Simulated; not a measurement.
# LiMgAg2, a composed functional: a self-consistent calculation at fixed positions

Program: an electronic-structure code (development build), plane waves with its own PAW datasets. The cell is a known structure type with other elements put in, then strained and with its atoms displaced. It was generated, and needn't be a real material.

## Input

Lengths are in Å, energies in eV and positions fractional. Keys for the starting density, mixing and convergence are left out.

```yaml
crystal:
  lattice:
    - [0.019793, 3.107607, 3.114518]
    - [3.182698, -0.016765, 3.151075]
    - [3.168612, 3.130078, -0.002678]
  atoms:
    - { symbol: Li, position: [0.760077, 0.812626, 0.736949] }
    - { symbol: Mg, position: [0.214119, 0.327173, 0.171238] }
    - { symbol: Ag, position: [0.491055, 0.451801, 0.530287] }
    - { symbol: Ag, position: [0.929007, 0.004908, 0.107432] }
kpoints:
  mp_grid: { grid: [3, 3, 3], shift: [0, 0, 0] }
magnetization:
  spin_polarized: false
scf:
  occupations: { method: fermi_dirac }
hamiltonian:
  pseudopotentials: { kind: paw }
  xc: { preset: r2scan0, exx: 0.175 }
basis:
  ecutwfc: 500
```

## Result

The hybrid ran on the mesh above. Its free energy and density were then corrected to a 5×5×5 mesh, by adding the change that an r2SCAN run showed between the two meshes.

- Free energy: -17337.9418 eV per cell, -4334.4855 eV per atom (its zero depends on the PAW datasets)
- Valence electrons: 51
- k-points at the start of the run: 14
- Spin: not polarised

Electrons near each atom are the smooth valence density's integral over a sphere (radii in Å: Li 1.40, Mg 1.40, Ag 1.40). The spheres may overlap, only waves up to 11 Å⁻¹ are summed, and the values aren't ionic charges.

| Atom | Electrons |
|---|---|
| Li 1 | 3.19 |
| Mg 2 | 9.37 |
| Ag 3 | 18.27 |
| Ag 4 | 18.27 |

Long-wave Fourier components of the smooth valence density, as its integral over the cell times exp(-iG·r), in electrons:

| h k l | d, Å | Re | Im |
|---|---|---|---|
| 0 1 0 | 3.654 | -2.15 | -9.61 |
| 0 0 1 | 3.633 | 0.62 | -10.9 |
| 1 1 1 | 3.628 | -2.86 | -0.54 |
| 1 0 0 | 3.598 | 0.48 | -0.06 |
| 0 1 1 | 3.166 | 13.9 | -6.55 |
| 1 1 0 | 3.134 | 15.4 | 12.6 |
| 1 0 1 | 3.127 | 18.2 | -9.57 |
| 1 2 1 | 2.239 | 24.8 | -0.98 |
| 0 1 -1 | 2.228 | 20.8 | 4.47 |
| 1 1 2 | 2.227 | 21.2 | -4.26 |
| 1 -1 0 | 2.223 | 23.8 | 6.52 |
| 1 0 -1 | 2.215 | 20.7 | 9.02 |
| 2 1 1 | 2.200 | 25.3 | 5.87 |
| 0 2 1 | 1.912 | 0.21 | -4.56 |

This state isn't known to be the ground state.
